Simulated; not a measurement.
# O8S2Ni2, r2SCAN: a self-consistent calculation at fixed positions

Program: an electronic-structure code (development build), plane waves with its own PAW datasets. The cell is strained, with displaced atoms. It was generated, and needn't be a real material.

## Input

Lengths are in Å, energies in eV and positions fractional. Keys for the starting density, mixing and convergence are left out.

```yaml
crystal:
  lattice:
    - [2.595481, 3.918126, -0.022357]
    - [2.475642, -3.839349, -0.105158]
    - [0.156778, -0.06692, -6.112899]
  atoms:
    - { symbol: O, position: [0.245319, 0.748005, 0.950868] }
    - { symbol: O, position: [0.754602, 0.239257, 0.449302] }
    - { symbol: O, position: [0.76056, 0.253055, 0.046522] }
    - { symbol: O, position: [0.246985, 0.75505, 0.564805] }
    - { symbol: S, position: [0.355354, 0.648924, 0.754054] }
    - { symbol: S, position: [0.640871, 0.380568, 0.258947] }
    - { symbol: Ni, position: [0.010685, 0.97204, 0.990771] }
    - { symbol: Ni, position: [0.991208, 0.968851, 0.502229] }
    - { symbol: O, position: [0.7286, 0.75417, 0.742427] }
    - { symbol: O, position: [0.268101, 0.23045, 0.251254] }
    - { symbol: O, position: [0.776166, 0.739642, 0.252796] }
    - { symbol: O, position: [0.227108, 0.270528, 0.748621] }
kpoints:
  mp_grid: { grid: [4, 4, 3], shift: [0.0, 0.5, 0.0] }
magnetization:
  spin_polarized: false
scf:
  occupations: { method: gaussian, width: 0.0947 }
  lower_state_search: "off"
hamiltonian:
  pseudopotentials: { kind: paw }
  xc: r2scan
basis:
  ecutwfc: 500
```

## Result

- Free energy: -18041.3721 eV per cell, -1503.4477 eV per atom (its zero depends on the PAW datasets)
- Energy extrapolated to zero smearing: -18041.3559 eV per cell
- Valence electrons: 96
- k-points at the start of the run: 24
- Spin: not polarised

Electrons near each atom are the smooth valence density's integral over a sphere (radii in Å: O 0.95, S 1.32, Ni 1.38). The spheres may overlap, only waves up to 11 Å⁻¹ are summed, and the values aren't ionic charges.

| Atom | Electrons |
|---|---|
| O 1 | 6.03 |
| O 2 | 5.92 |
| O 3 | 5.76 |
| O 4 | 6.11 |
| S 5 | 9.48 |
| S 6 | 8.68 |
| Ni 7 | 18.21 |
| Ni 8 | 18.34 |
| O 9 | 5.85 |
| O 10 | 5.82 |
| O 11 | 5.98 |
| O 12 | 5.87 |

Long-wave Fourier components of the smooth valence density, as its integral over the cell times exp(-iG·r), in electrons:

| h k l | d, Å | Re | Im |
|---|---|---|---|
| 0 0 1 | 6.106 | -0.35 | 1.76 |
| 1 0 0 | 4.303 | 27.2 | -0.24 |
| 0 1 0 | 4.179 | 25.4 | 5.95 |
| 1 -1 0 | 3.877 | 27.3 | -5.56 |
| 1 0 1 | 3.570 | 11.0 | -1.46 |
| 0 1 1 | 3.540 | -11.2 | 0.32 |
| 1 0 -1 | 3.467 | -10.3 | -3.09 |
| 0 1 -1 | 3.364 | 9.78 | -0.82 |
| 1 -1 -1 | 3.307 | 7.69 | -1.35 |
| 1 -1 1 | 3.239 | -9.31 | -1.24 |
| 0 0 2 | 3.053 | 18.8 | 0.80 |
| 1 1 0 | 2.532 | 27.3 | 3.97 |
| 0 1 2 | 2.532 | 27.6 | 4.79 |
| 1 0 2 | 2.527 | 26.2 | 1.36 |

This state isn't known to be the ground state.
